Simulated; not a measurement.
# EuIrCe4Si2, r2SCAN: a self-consistent calculation at fixed positions

Program: an electronic-structure code (development build), plane waves with its own PAW datasets. The cell is a known structure type with other elements put in, at an estimated volume. It was generated, and needn't be a real material.

## Input

Lengths are in Å, energies in eV and positions fractional. Keys for the starting density, mixing and convergence are left out.

```yaml
crystal:
  lattice:
    - [4.886185, 0.0, 0.0]
    - [0.0, 4.886185, 0.0]
    - [0.0, 0.0, 9.633731]
  atoms:
    - { symbol: Eu, position: [0.0, 0.0, 0.5] }
    - { symbol: Ir, position: [0.0, 0.0, 0.0] }
    - { symbol: Ce, position: [0.0, 0.5, 0.167] }
    - { symbol: Ce, position: [0.5, 0.0, 0.167] }
    - { symbol: Ce, position: [0.0, 0.5, 0.833] }
    - { symbol: Ce, position: [0.5, 0.0, 0.833] }
    - { symbol: Si, position: [0.5, 0.5, 0.3578] }
    - { symbol: Si, position: [0.5, 0.5, 0.6422] }
kpoints:
  mp_grid: { grid: [4, 4, 2], shift: [0.5, 0.5, 0.0] }
magnetization:
  spin_polarized: false
scf:
  occupations: { method: methfessel_paxton, width: 0.0115 }
hamiltonian:
  pseudopotentials: { kind: paw }
  xc: r2scan
basis:
  ecutwfc: 500
```

## Result

- Free energy: -48361.1364 eV per cell, -6045.1420 eV per atom (its zero depends on the PAW datasets)
- Energy extrapolated to zero smearing: -48361.1365 eV per cell
- Valence electrons: 90
- k-points at the start of the run: 16 (the crystal's symmetry wasn't imposed)
- Spin: not polarised

Electrons near each atom are the smooth valence density's integral over a sphere (radii in Å: Eu 1.40, Ir 1.40, Ce 1.40, Si 1.40). The spheres may overlap, only waves up to 11 Å⁻¹ are summed, and the values aren't ionic charges.

| Atom | Electrons |
|---|---|
| Eu 1 | 14.57 |
| Ir 2 | 16.18 |
| Ce 3 | 9.42 |
| Ce 4 | 9.42 |
| Ce 5 | 9.42 |
| Ce 6 | 9.42 |
| Si 7 | 3.14 |
| Si 8 | 3.14 |

Long-wave Fourier components of the smooth valence density, as its integral over the cell times exp(-iG·r), in electrons:

| h k l | d, Å | Re | Im |
|---|---|---|---|
| 0 0 1 | 9.634 | 17.3 | 0.00 |
| 0 1 0 | 4.886 | 21.8 | 0.00 |
| 1 0 0 | 4.886 | 21.8 | 0.00 |
| 0 0 2 | 4.817 | 9.67 | 0.00 |
| 0 1 1 | 4.358 | 3.59 | 0.00 |
| 0 1 -1 | 4.358 | 3.59 | 0.00 |
| 1 0 1 | 4.358 | 3.59 | 0.00 |
| 1 0 -1 | 4.358 | 3.59 | 0.00 |
| 1 1 0 | 3.455 | 2.81 | 0.00 |
| 1 -1 0 | 3.455 | 2.81 | 0.00 |
| 0 1 2 | 3.430 | 22.7 | 0.00 |
| 0 1 -2 | 3.430 | 22.7 | 0.00 |
| 1 0 2 | 3.430 | 22.7 | 0.00 |
| 1 0 -2 | 3.430 | 22.7 | 0.00 |

This state isn't known to be the ground state.
